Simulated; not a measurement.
# Sm2Pd2P2, r2SCAN: a self-consistent calculation at fixed positions

Program: an electronic-structure code (development build), plane waves with its own PAW datasets. The cell is a known structure type with other elements put in, at an estimated volume. It was generated, and needn't be a real material.

## Input

Lengths are in Å, energies in eV and positions fractional. Keys for the starting density, mixing and convergence are left out.

```yaml
crystal:
  lattice:
    - [2.108197, 3.651502, 0.0]
    - [-2.108197, 3.651502, 0.0]
    - [0.0, 0.0, 7.671913]
  atoms:
    - { symbol: Sm, position: [0.0, 0.0, 0.5] }
    - { symbol: Sm, position: [0.0, 0.0, 0.0] }
    - { symbol: Pd, position: [0.6667, 0.6666, 0.75] }
    - { symbol: Pd, position: [0.3334, 0.3333, 0.25] }
    - { symbol: P, position: [0.3333, 0.3334, 0.75] }
    - { symbol: P, position: [0.6666, 0.6667, 0.25] }
kpoints:
  mp_grid: { grid: [5, 5, 3], shift: [0.0, 0.0, 0.0] }
magnetization:
  spin_polarized: false
scf:
  occupations: { method: fermi_dirac, width: 0.0435 }
  lower_state_search: standard
hamiltonian:
  pseudopotentials: { kind: paw }
  xc: r2scan
basis:
  ecutwfc: 500
```

## Result

- Free energy: -32003.9112 eV per cell, -5333.9852 eV per atom (its zero depends on the PAW datasets)
- Energy extrapolated to zero smearing: -32003.8642 eV per cell
- Valence electrons: 78
- k-points at the start of the run: 38 (the crystal's symmetry wasn't imposed)
- Spin: not polarised

Electrons near each atom are the smooth valence density's integral over a sphere (radii in Å: Sm 1.40, Pd 1.40, P 1.39). The spheres may overlap, only waves up to 11 Å⁻¹ are summed, and the values aren't ionic charges.

| Atom | Electrons |
|---|---|
| Sm 1 | 13.68 |
| Sm 2 | 13.68 |
| Pd 3 | 17.56 |
| Pd 4 | 17.56 |
| P 5 | 4.77 |
| P 6 | 4.77 |

Long-wave Fourier components of the smooth valence density, as its integral over the cell times exp(-iG·r), in electrons:

| h k l | d, Å | Re | Im |
|---|---|---|---|
| 0 0 2 | 3.836 | -11.6 | 0.00 |
| 0 1 0 | 3.651 | 4.52 | 0.00 |
| 1 0 0 | 3.651 | 4.52 | 0.00 |
| 1 1 0 | 3.651 | 4.53 | 0.00 |
| 0 1 1 | 3.297 | -17.9 | -0.01 |
| 0 1 -1 | 3.297 | 17.9 | 0.01 |
| 1 0 1 | 3.297 | -17.9 | 0.01 |
| 1 0 -1 | 3.297 | 17.9 | -0.01 |
| 1 1 1 | 3.297 | 17.9 | 0.00 |
| 1 1 -1 | 3.297 | -17.9 | 0.00 |
| 0 1 2 | 2.645 | 26.9 | 0.00 |
| 0 1 -2 | 2.645 | 26.9 | 0.00 |
| 1 0 2 | 2.645 | 26.9 | 0.00 |
| 1 0 -2 | 2.645 | 26.9 | 0.00 |

This state isn't known to be the ground state.
